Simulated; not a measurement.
# SmP, a composed functional: a self-consistent calculation at fixed positions

Program: an electronic-structure code (development build), plane waves with its own PAW datasets. The cell is a known structure type with other elements put in, at an estimated volume. It was generated, and needn't be a real material.

## Input

Lengths are in Å, energies in eV and positions fractional. Keys for the starting density, mixing and convergence are left out.

```yaml
crystal:
  lattice:
    - [0.0, 2.934402, 2.934402]
    - [2.934402, 0.0, 2.934402]
    - [2.934402, 2.934402, 0.0]
  atoms:
    - { symbol: Sm, position: [0.0, 0.0, 0.0] }
    - { symbol: P, position: [0.5, 0.5, 0.5] }
kpoints:
  mp_grid: { grid: [3, 3, 3], shift: [0, 0, 0] }
magnetization:
  spin_polarized: false
scf:
  occupations: { method: fermi_dirac }
hamiltonian:
  pseudopotentials: { kind: paw }
  xc:
    exchange: pbe
    correlation: pbe
    exx: [{ coeff: 0.284, omega: 0.948 }, { coeff: 0.035 }]
basis:
  ecutwfc: 420
```

## Result

The hybrid ran on the mesh above. Its free energy and density were then corrected to a 5×5×5 mesh, by adding the change that a PBE run showed between the two meshes.

- Free energy: -8999.7065 eV per cell, -4499.8533 eV per atom (its zero depends on the PAW datasets)
- Valence electrons: 21
- Spin: not polarised

Electrons near each atom are the smooth valence density's integral over a sphere (radii in Å: Sm 1.40, P 1.39). The spheres may overlap, only waves up to 11 Å⁻¹ are summed, and the values aren't ionic charges.

| Atom | Electrons |
|---|---|
| Sm 1 | 13.66 |
| P 2 | 4.53 |

Long-wave Fourier components of the smooth valence density, as its integral over the cell times exp(-iG·r), in electrons:

| h k l | d, Å | Re | Im |
|---|---|---|---|
| 0 0 1 | 3.388 | 7.30 | 0.00 |
| 0 1 0 | 3.388 | 7.30 | 0.00 |
| 1 0 0 | 3.388 | 7.31 | 0.00 |
| 1 1 1 | 3.388 | 7.31 | 0.00 |
| 0 1 1 | 2.934 | 10.2 | 0.00 |
| 1 0 1 | 2.934 | 10.2 | 0.00 |
| 1 1 0 | 2.934 | 10.2 | 0.00 |
| 0 1 -1 | 2.075 | 5.84 | 0.00 |
| 1 0 -1 | 2.075 | 5.81 | 0.00 |
| 1 1 2 | 2.075 | 5.81 | 0.00 |
| 1 2 1 | 2.075 | 5.81 | 0.00 |
| 1 -1 0 | 2.075 | 5.81 | 0.00 |
| 2 1 1 | 2.075 | 5.81 | 0.00 |
| 1 1 -1 | 1.770 | 4.06 | 0.00 |

A later search on this cell and these settings reached a lower state, so the state above isn't the ground state.
